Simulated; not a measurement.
# Sb4Ag2Ce2, r2SCAN: a self-consistent calculation at fixed positions

Program: an electronic-structure code (development build), plane waves with its own PAW datasets. The cell matches entry 1509191 of the Crystallography Open Database, at 0.963 times its volume per atom.

## Input

Lengths are in Å, energies in eV and positions fractional. Keys for the starting density, mixing and convergence are left out.

```yaml
crystal:
  lattice:
    - [4.30898408, 0.0, 0.0]
    - [0.0, 4.30898408, 0.0]
    - [0.0, 0.0, 10.58658769]
  atoms:
    - { symbol: Sb, position: [0.75, 0.25, 0.0] }
    - { symbol: Sb, position: [0.25, 0.75, 0.0] }
    - { symbol: Ag, position: [0.75, 0.25, 0.5] }
    - { symbol: Ag, position: [0.25, 0.75, 0.5] }
    - { symbol: Sb, position: [0.25, 0.25, 0.67363] }
    - { symbol: Sb, position: [0.75, 0.75, 0.32637] }
    - { symbol: Ce, position: [0.25, 0.25, 0.23788], spin: 1.0 }
    - { symbol: Ce, position: [0.75, 0.75, 0.76212], spin: -1.0 }
kpoints:
  mp_grid: { grid: [4, 4, 2], shift: [0.5, 0.5, 0.0] }
magnetization:
  spin_polarized: true
scf:
  occupations: { method: fermi_dirac }
hamiltonian:
  pseudopotentials: { kind: paw }
  xc: r2scan
basis:
  ecutwfc: 500
```

## Result

- Free energy: -54390.0604 eV per cell, -6798.7576 eV per atom (its zero depends on the PAW datasets)
- Energy extrapolated to zero smearing: -54390.0047 eV per cell
- Valence electrons: 122
- k-points at the start of the run: 6
- Spin: collinear
- Total spin moment of the cell: about 0.0 μB

Electrons near each atom are the smooth valence density's integral over a sphere (radii in Å: Sb 1.40, Ag 1.40, Ce 1.40). The spheres may overlap, only waves up to 11 Å⁻¹ are summed, and the values aren't ionic charges. The spin moments are the program's own, from other spheres that don't overlap.

| Atom | Electrons | Spin moment, μB |
|---|---|---|
| Sb 1 | 13.17 | 0.00 |
| Sb 2 | 13.17 | 0.00 |
| Ag 3 | 18.16 | 0.00 |
| Ag 4 | 18.16 | 0.00 |
| Sb 5 | 13.30 | 0.01 |
| Sb 6 | 13.30 | -0.01 |
| Ce 7 | 9.34 | 0.90 |
| Ce 8 | 9.34 | -0.90 |

Long-wave Fourier components of the smooth valence density, as its integral over the cell times exp(-iG·r), in electrons:

| h k l | d, Å | Re | Im |
|---|---|---|---|
| 0 0 1 | 10.587 | -19.6 | 0.00 |
| 0 0 2 | 5.293 | 26.6 | 0.00 |
| 0 1 1 | 3.991 | 6.03 | 0.00 |
| 0 1 -1 | 3.991 | -6.03 | 0.00 |
| 1 0 1 | 3.991 | 6.03 | 0.00 |
| 1 0 -1 | 3.991 | -6.03 | 0.00 |
| 0 0 3 | 3.529 | 9.28 | 0.00 |
| 0 1 2 | 3.342 | -17.6 | 0.00 |
| 0 1 -2 | 3.342 | 17.6 | 0.00 |
| 1 0 2 | 3.342 | -17.6 | 0.00 |
| 1 0 -2 | 3.342 | 17.6 | 0.00 |
| 1 1 0 | 3.047 | 16.4 | 0.00 |
| 1 -1 0 | 3.047 | -16.4 | 0.00 |
| 1 1 1 | 2.928 | -0.04 | 0.00 |

This state isn't known to be the ground state. An open f shell has many self-consistent states, and a run often ends in a higher one.
